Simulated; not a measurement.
# CoGe2Rh2, a composed functional: a self-consistent calculation at fixed positions

Program: an electronic-structure code (development build), plane waves with its own PAW datasets. The cell is a known structure type with other elements put in, at an estimated volume. It was generated, and needn't be a real material.

## Input

Lengths are in Å, energies in eV and positions fractional. Keys for the starting density, mixing and convergence are left out.

```yaml
crystal:
  lattice:
    - [0.0, 3.907668, 0.0]
    - [3.907668, 0.0, 0.0]
    - [1.953834, 1.953834, -4.591021]
  atoms:
    - { symbol: Co, position: [0.0, 0.0, 0.0] }
    - { symbol: Ge, position: [0.375, 0.375, 0.25] }
    - { symbol: Ge, position: [0.625, 0.625, 0.75] }
    - { symbol: Rh, position: [0.75, 0.25, 0.5] }
    - { symbol: Rh, position: [0.25, 0.75, 0.5] }
kpoints:
  mp_grid: { grid: [3, 3, 3], shift: [0, 0, 0] }
magnetization:
  spin_polarized: false
scf:
  occupations: { method: fermi_dirac, width: 0.0191 }
hamiltonian:
  pseudopotentials: { kind: paw }
  xc:
    exchange: pbe
    correlation: pbe
    exx: { coeff: 0.247, omega: 0.27 }
basis:
  ecutwfc: 420
```

## Result

The hybrid ran on the mesh above. Its free energy and density were then corrected to a 5×5×4 mesh, by adding the change that a PBE run showed between the two meshes.

- Free energy: -26523.5971 eV per cell, -5304.7194 eV per atom (its zero depends on the PAW datasets)
- Valence electrons: 79
- k-points at the start of the run: 6
- Spin: not polarised

Electrons near each atom are the smooth valence density's integral over a sphere (radii in Å: Co 1.39, Ge 1.40, Rh 1.40). The spheres may overlap, only waves up to 11 Å⁻¹ are summed, and the values aren't ionic charges.

| Atom | Electrons |
|---|---|
| Co 1 | 16.15 |
| Ge 2 | 14.00 |
| Ge 3 | 14.00 |
| Rh 4 | 16.92 |
| Rh 5 | 16.92 |

Long-wave Fourier components of the smooth valence density, as its integral over the cell times exp(-iG·r), in electrons:

| h k l | d, Å | Re | Im |
|---|---|---|---|
| 0 0 1 | 4.591 | -12.8 | 0.00 |
| 0 1 0 | 3.596 | -1.30 | 0.00 |
| 0 1 1 | 3.596 | -1.30 | 0.00 |
| 1 0 0 | 3.596 | -1.30 | 0.00 |
| 1 0 1 | 3.596 | -1.30 | 0.00 |
| 1 1 1 | 2.763 | 10.5 | 0.00 |
| 1 -1 0 | 2.763 | 10.5 | 0.00 |
| 0 1 2 | 2.410 | 23.0 | 0.00 |
| 0 1 -1 | 2.410 | 23.0 | 0.00 |
| 1 0 2 | 2.410 | 23.0 | 0.00 |
| 1 0 -1 | 2.410 | 23.0 | 0.00 |
| 1 1 0 | 2.367 | 27.8 | 0.00 |
| 1 1 2 | 2.367 | 27.8 | 0.00 |
| 1 -1 1 | 2.367 | 27.8 | 0.00 |

This state isn't known to be the ground state.
